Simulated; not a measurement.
# N4P2Li2, PBE: a self-consistent calculation at fixed positions

Program: an electronic-structure code (development build), plane waves with its own PAW datasets. The cell is strained, with displaced atoms. It was generated, and needn't be a real material.

## Input

Lengths are in Å, energies in eV and positions fractional. Keys for the starting density, mixing and convergence are left out.

```yaml
crystal:
  lattice:
    - [0.0723, 4.591235, -0.093466]
    - [4.586736, 0.0723, -0.108482]
    - [2.413909, 2.404477, -3.731687]
  atoms:
    - { symbol: "N", position: [0.370632, 0.302228, 0.744248] }
    - { symbol: "N", position: [0.695671, 0.133726, 0.249439] }
    - { symbol: "N", position: [0.883289, 0.963098, 0.754836] }
    - { symbol: "N", position: [0.049743, 0.615243, 0.245176] }
    - { symbol: P, position: [0.99644, 0.006725, 0.997264] }
    - { symbol: P, position: [0.765999, 0.256906, 0.483002] }
    - { symbol: Li, position: [0.512914, 0.505449, 0.991429] }
    - { symbol: Li, position: [0.241396, 0.754427, 0.495834] }
kpoints:
  mp_grid: { grid: [5, 5, 5], shift: [0.0, 0.0, 0.0] }
magnetization:
  spin_polarized: false
scf:
  occupations: { method: fermi_dirac }
  lower_state_search: "off"
hamiltonian:
  pseudopotentials: { kind: paw }
  xc: pbe
basis:
  ecutwfc: 420
```

## Result

- Free energy: -3462.6488 eV per cell, -432.8311 eV per atom (its zero depends on the PAW datasets)
- Energy extrapolated to zero smearing: -3462.6488 eV per cell
- Valence electrons: 36
- k-points at the start of the run: 63
- Spin: not polarised

Electrons near each atom are the smooth valence density's integral over a sphere (radii in Å: N 1.02, P 1.39, Li 1.40). The spheres may overlap, only waves up to 11 Å⁻¹ are summed, and the values aren't ionic charges.

| Atom | Electrons |
|---|---|
| N 1 | 5.29 |
| N 2 | 5.25 |
| N 3 | 5.31 |
| N 4 | 5.39 |
| P 5 | 7.46 |
| P 6 | 7.46 |
| Li 7 | 3.29 |
| Li 8 | 3.24 |

Long-wave Fourier components of the smooth valence density, as the integral over the cell of the density times exp(-iG·r), in electrons:

| h k l | d, Å | Re | Im |
|---|---|---|---|
| 0 1 1 | 3.956 | 2.87 | 3.50 |
| 1 0 1 | 3.947 | 3.33 | -2.29 |
| 1 0 0 | 3.809 | 3.30 | 2.74 |
| 0 1 0 | 3.795 | 2.44 | -3.49 |
| 0 0 1 | 3.626 | 0.13 | -0.11 |
| 1 1 1 | 3.291 | 0.19 | 0.45 |
| 1 -1 0 | 3.194 | -0.20 | 0.12 |
| 1 1 2 | 2.515 | 5.34 | -9.92 |
| 1 -1 -1 | 2.402 | 5.15 | -10.4 |
| 1 -1 1 | 2.391 | 4.63 | 10.6 |
| 1 1 0 | 2.366 | 5.00 | 9.28 |
| 2 0 1 | 2.293 | -3.77 | -0.07 |
| 0 2 1 | 2.291 | -3.25 | -0.04 |
| 0 1 2 | 2.179 | -2.52 | 3.21 |

This state isn't known to be the ground state.
